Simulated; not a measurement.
# Mg5Se5, r2SCAN: a self-consistent calculation at fixed positions

Program: an electronic-structure code (development build), plane waves with its own PAW datasets. The cell is a slab in vacuum. It was generated, and needn't be a real material.

## Input

Lengths are in Å, energies in eV and positions fractional. Keys for the starting density, mixing and convergence are left out.

```yaml
crystal:
  lattice:
    - [3.918144, 0.0, 0.0]
    - [1.947869, -3.420364, 0.0]
    - [0.0, 0.0, 31.43412339]
  atoms:
    - { symbol: Mg, position: [0.0306, 0.07592, 0.27040678] }
    - { symbol: Mg, position: [0.406798, 0.40159, 0.38347814] }
    - { symbol: Mg, position: [0.718882, 0.73116, 0.48010706] }
    - { symbol: Mg, position: [0.061689, 0.110621, 0.57575764] }
    - { symbol: Mg, position: [0.489159, 0.351586, 0.68591117] }
    - { symbol: Se, position: [0.666756, 0.824022, 0.32411286] }
    - { symbol: Se, position: [0.106745, 0.087841, 0.43126239] }
    - { symbol: Se, position: [0.441211, 0.42108, 0.52856188] }
    - { symbol: Se, position: [0.631111, 0.81473, 0.6294629] }
    - { symbol: Se, position: [0.012377, 0.119345, 0.72959322] }
kpoints:
  mp_grid: { grid: [5, 5, 1], shift: [0.0, 0.5, 0.0] }
magnetization:
  spin_polarized: false
scf:
  occupations: { method: fermi_dirac, width: 0.0528 }
  lower_state_search: "off"
hamiltonian:
  pseudopotentials: { kind: paw }
  xc: r2scan
efield:
  axis: 3
  dipole_correction: true
basis:
  ecutwfc: 500
```

## Result

- Free energy: -37032.3365 eV per cell, -3703.2337 eV per atom (its zero depends on the PAW datasets)
- Energy extrapolated to zero smearing: -37032.3153 eV per cell
- Valence electrons: 130
- k-points at the start of the run: 13
- Spin: not polarised

Electrons near each atom are the smooth valence density's integral over a sphere (radii in Å: Mg 1.40, Se 1.40). The spheres may overlap, only waves up to 11 Å⁻¹ are summed, and the values aren't ionic charges.

| Atom | Electrons |
|---|---|
| Mg 1 | 8.63 |
| Mg 2 | 8.78 |
| Mg 3 | 8.90 |
| Mg 4 | 8.86 |
| Mg 5 | 9.06 |
| Se 6 | 15.10 |
| Se 7 | 15.24 |
| Se 8 | 15.24 |
| Se 9 | 15.12 |
| Se 10 | 14.92 |

Long-wave Fourier components of the smooth valence density, as its integral over the cell times exp(-iG·r), in electrons:

| h k l | d, Å | Re | Im |
|---|---|---|---|
| 0 0 1 | 31.434 | -81.6 | 5.31 |
| 0 0 2 | 15.717 | -0.61 | -1.04 |
| 0 0 3 | 10.478 | 23.2 | -4.94 |
| 0 0 4 | 7.859 | 6.43 | 1.90 |
| 0 0 5 | 6.287 | -17.9 | 3.73 |
| 0 0 6 | 5.239 | -3.99 | -0.45 |
| 0 0 7 | 4.491 | 15.3 | -5.51 |
| 0 0 8 | 3.929 | -0.76 | -0.62 |
| 0 0 9 | 3.493 | -7.92 | 15.8 |
| 0 1 0 | 3.420 | 19.4 | -9.55 |
| 1 0 0 | 3.405 | -5.03 | 4.90 |
| 0 1 1 | 3.400 | 5.83 | 0.28 |
| 0 1 -1 | 3.400 | -14.8 | 5.61 |
| 1 1 0 | 3.395 | 5.57 | -15.7 |

This state isn't known to be the ground state.
